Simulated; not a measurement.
# ScF4, a composed functional: a self-consistent calculation at fixed positions

Program: an electronic-structure code (development build), plane waves with its own PAW datasets. The system is an isolated atom, molecule or cluster in a periodic box.

## Input

Lengths are in Å, energies in eV and positions fractional. Keys for the starting density, mixing and convergence are left out.

```yaml
crystal:
  lattice:
    - [12.404596, 0.0, 0.0]
    - [0.0, 11.45698, 0.0]
    - [0.0, 0.0, 12.320516]
  atoms:
    - { symbol: Sc, position: [0.500279783, 0.496645681, 0.494646046] }
    - { symbol: F, position: [0.500500764, 0.384153559, 0.646104646] }
    - { symbol: F, position: [0.482091656, 0.380569155, 0.353895354] }
    - { symbol: F, position: [0.648503392, 0.591095082, 0.486370433] }
    - { symbol: F, position: [0.351496608, 0.619430845, 0.502853751] }
kpoints:
  mp_grid: { grid: [1, 1, 1], shift: [0.0, 0.0, 0.0] }
magnetization:
  spin_polarized: false
scf:
  occupations: { method: fermi_dirac }
  lower_state_search: "off"
hamiltonian:
  pseudopotentials: { kind: paw }
  xc: { exchange: r2scan, correlation: pbe }
basis:
  ecutwfc: 500
```

## Result

- Free energy: -5378.7297 eV per cell, -1075.7459 eV per atom (its zero depends on the PAW datasets)
- Energy extrapolated to zero smearing: -5378.5646 eV per cell
- Valence electrons: 39
- k-points at the start of the run: 1
- Spin: not polarised

Electrons near each atom are the smooth valence density's integral over a sphere (radii in Å: Sc 1.40, F 0.96). The spheres may overlap, only waves up to 11 Å⁻¹ are summed, and the values aren't ionic charges.

| Atom | Electrons |
|---|---|
| Sc 1 | 9.06 |
| F 2 | 6.56 |
| F 3 | 6.58 |
| F 4 | 6.61 |
| F 5 | 6.55 |

Long-wave Fourier components of the smooth valence density, as its integral over the cell times exp(-iG·r), in electrons:

| h k l | d, Å | Re | Im |
|---|---|---|---|
| 1 0 0 | 12.405 | -32.3 | -0.74 |
| 0 0 1 | 12.320 | -32.5 | -0.81 |
| 0 1 0 | 11.457 | -31.2 | -1.09 |
| 1 0 1 | 8.742 | 26.0 | 1.01 |
| 1 0 -1 | 8.742 | 26.1 | -0.12 |
| 1 1 0 | 8.416 | 26.3 | 4.43 |
| 1 -1 0 | 8.416 | 25.8 | -4.63 |
| 0 1 1 | 8.390 | 26.6 | -2.01 |
| 0 1 -1 | 8.390 | 26.3 | -3.30 |
| 1 1 1 | 6.950 | -22.0 | -0.18 |
| 1 1 -1 | 6.950 | -21.8 | -0.83 |
| 1 -1 1 | 6.950 | -20.9 | -0.10 |
| 1 -1 -1 | 6.950 | -21.0 | 2.30 |
| 2 0 0 | 6.202 | 18.1 | 1.41 |

This state isn't known to be the ground state.
